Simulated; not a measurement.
# Fe2Ti2O6, RPBE: a self-consistent calculation at fixed positions

Program: an electronic-structure code (development build), plane waves with its own PAW datasets. The cell matches entry 9000909 of the Crystallography Open Database, at 0.961 times its volume per atom.

## Input

Lengths are in Å, energies in eV and positions fractional. Keys for the starting density, mixing and convergence are left out.

```yaml
crystal:
  lattice:
    - [2.53022502, 1.46082995, 4.66670597]
    - [-2.53022502, 1.46082995, 4.66670597]
    - [0.0, -2.92165004, 4.66670597]
  atoms:
    - { symbol: Fe, position: [0.35689, 0.35689, 0.35689] }
    - { symbol: Fe, position: [0.64311, 0.64311, 0.64311] }
    - { symbol: Ti, position: [0.14722, 0.14722, 0.14722] }
    - { symbol: Ti, position: [0.85278, 0.85278, 0.85278] }
    - { symbol: O, position: [0.56415, 0.95076, 0.21997] }
    - { symbol: O, position: [0.21997, 0.56415, 0.95076] }
    - { symbol: O, position: [0.95076, 0.21997, 0.56415] }
    - { symbol: O, position: [0.43585, 0.04924, 0.78003] }
    - { symbol: O, position: [0.78003, 0.43585, 0.04924] }
    - { symbol: O, position: [0.04924, 0.78003, 0.43585] }
kpoints:
  mp_grid: { grid: [4, 4, 4], shift: [0.0, 0.0, 0.0] }
magnetization:
  spin_polarized: false
scf:
  occupations: { method: fermi_dirac, width: 0.0138 }
  lower_state_search: "off"
hamiltonian:
  pseudopotentials: { kind: paw }
  xc: rpbe
basis:
  ecutwfc: 420
```

## Result

- Free energy: -17397.5809 eV per cell, -1739.7581 eV per atom (its zero depends on the PAW datasets)
- Energy extrapolated to zero smearing: -17397.5808 eV per cell
- Valence electrons: 92
- k-points at the start of the run: 14
- Spin: not polarised

Electrons near each atom are the smooth valence density's integral over a sphere (radii in Å: Fe 1.40, Ti 1.40, O 0.95). The spheres may overlap, only waves up to 11 Å⁻¹ are summed, and the values aren't ionic charges.

| Atom | Electrons |
|---|---|
| Fe 1 | 15.59 |
| Fe 2 | 15.59 |
| Ti 3 | 12.17 |
| Ti 4 | 12.17 |
| O 5 | 5.74 |
| O 6 | 5.74 |
| O 7 | 5.74 |
| O 8 | 5.74 |
| O 9 | 5.74 |
| O 10 | 5.74 |

Long-wave Fourier components of the smooth valence density, as its integral over the cell times exp(-iG·r), in electrons:

| h k l | d, Å | Re | Im |
|---|---|---|---|
| 1 1 1 | 4.667 | 4.11 | 0.00 |
| 0 0 1 | 4.182 | -3.41 | 0.00 |
| 0 1 0 | 4.182 | -3.41 | 0.00 |
| 1 0 0 | 4.182 | -3.41 | 0.00 |
| 0 1 1 | 3.715 | -13.3 | 0.00 |
| 1 0 1 | 3.715 | -13.3 | 0.00 |
| 1 1 0 | 3.715 | -13.3 | 0.00 |
| 1 1 2 | 2.735 | -28.5 | 0.00 |
| 1 2 1 | 2.735 | -28.5 | 0.00 |
| 2 1 1 | 2.735 | -28.5 | 0.00 |
| 0 1 -1 | 2.530 | 21.6 | 0.00 |
| 1 0 -1 | 2.530 | 21.6 | 0.00 |
| 1 -1 0 | 2.530 | 21.6 | 0.00 |
| 1 2 2 | 2.360 | 1.97 | 0.00 |

This state isn't known to be the ground state.
